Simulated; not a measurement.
# Si6Mo10, r2SCAN: a self-consistent calculation at fixed positions

Program: an electronic-structure code (development build), plane waves with its own PAW datasets. The cell is a slab in vacuum. It was generated, and needn't be a real material.

## Input

Lengths are in Å, energies in eV and positions fractional. Keys for the starting density, mixing and convergence are left out.

```yaml
crystal:
  lattice:
    - [9.536783, 0.0, 0.0]
    - [0.003355, 4.901295, 0.0]
    - [0.0, 0.0, 21.48725614]
  atoms:
    - { symbol: Si, position: [0.176832, 0.431026, 0.48312984] }
    - { symbol: Si, position: [0.184251, 0.959244, 0.47704442] }
    - { symbol: Mo, position: [0.678101, 0.95547, 0.48200198] }
    - { symbol: Mo, position: [0.70387, 0.422888, 0.47044251] }
    - { symbol: Si, position: [0.870534, 0.715025, 0.39558332] }
    - { symbol: Si, position: [0.524368, 0.204764, 0.40590703] }
    - { symbol: Si, position: [0.511733, 0.666376, 0.55033348] }
    - { symbol: Si, position: [0.861354, 0.178504, 0.55302995] }
    - { symbol: Mo, position: [0.733208, 0.670567, 0.60441669] }
    - { symbol: Mo, position: [0.971339, 0.166571, 0.44485588] }
    - { symbol: Mo, position: [0.093606, 0.168426, 0.56478071] }
    - { symbol: Mo, position: [0.406334, 0.193615, 0.5158257] }
    - { symbol: Mo, position: [0.236947, 0.672662, 0.57902365] }
    - { symbol: Mo, position: [0.954341, 0.697694, 0.50767431] }
    - { symbol: Mo, position: [0.60259, 0.172045, 0.6022941] }
    - { symbol: Mo, position: [0.420444, 0.686618, 0.44020669] }
kpoints:
  mp_grid: { grid: [2, 4, 1], shift: [0.5, 0.0, 0.0] }
magnetization:
  spin_polarized: false
scf:
  occupations: { method: fermi_dirac, width: 0.0156 }
  lower_state_search: "off"
hamiltonian:
  pseudopotentials: { kind: paw }
  xc: r2scan
efield:
  axis: 3
  dipole_correction: true
basis:
  ecutwfc: 500
```

## Result

- Free energy: -53496.2351 eV per cell, -3343.5147 eV per atom (its zero depends on the PAW datasets)
- Energy extrapolated to zero smearing: -53496.2271 eV per cell
- Valence electrons: 164
- k-points at the start of the run: 4
- Spin: not polarised

Electrons near each atom are the smooth valence density's integral over a sphere (radii in Å: Si 1.40, Mo 1.40). The spheres may overlap, only waves up to 11 Å⁻¹ are summed, and the values aren't ionic charges.

| Atom | Electrons |
|---|---|
| Si 1 | 4.15 |
| Si 2 | 4.12 |
| Mo 3 | 13.04 |
| Mo 4 | 12.98 |
| Si 5 | 3.19 |
| Si 6 | 3.42 |
| Si 7 | 3.78 |
| Si 8 | 3.95 |
| Mo 9 | 12.55 |
| Mo 10 | 12.81 |
| Mo 11 | 13.05 |
| Mo 12 | 12.70 |
| Mo 13 | 12.50 |
| Mo 14 | 12.76 |
| Mo 15 | 12.54 |
| Mo 16 | 12.49 |

Long-wave Fourier components of the smooth valence density, as its integral over the cell times exp(-iG·r), in electrons:

| h k l | d, Å | Re | Im |
|---|---|---|---|
| 0 0 1 | 21.487 | -149 | 13.8 |
| 0 0 2 | 10.744 | 110 | -20.7 |
| 1 0 0 | 9.537 | -5.56 | 17.1 |
| 1 0 1 | 8.717 | 3.21 | -15.9 |
| 1 0 -1 | 8.717 | 4.57 | -12.3 |
| 0 0 3 | 7.162 | -62.3 | 17.1 |
| 1 0 2 | 7.132 | -1.04 | 8.83 |
| 1 0 -2 | 7.132 | 1.30 | 5.54 |
| 1 0 3 | 5.727 | 2.28 | 0.43 |
| 1 0 -3 | 5.727 | -10.5 | -1.75 |
| 0 0 4 | 5.372 | 20.9 | -4.75 |
| 0 1 0 | 4.901 | 2.74 | -1.91 |
| 0 1 1 | 4.779 | -3.24 | 2.30 |
| 0 1 -1 | 4.779 | -2.70 | 2.53 |

This state isn't known to be the ground state.
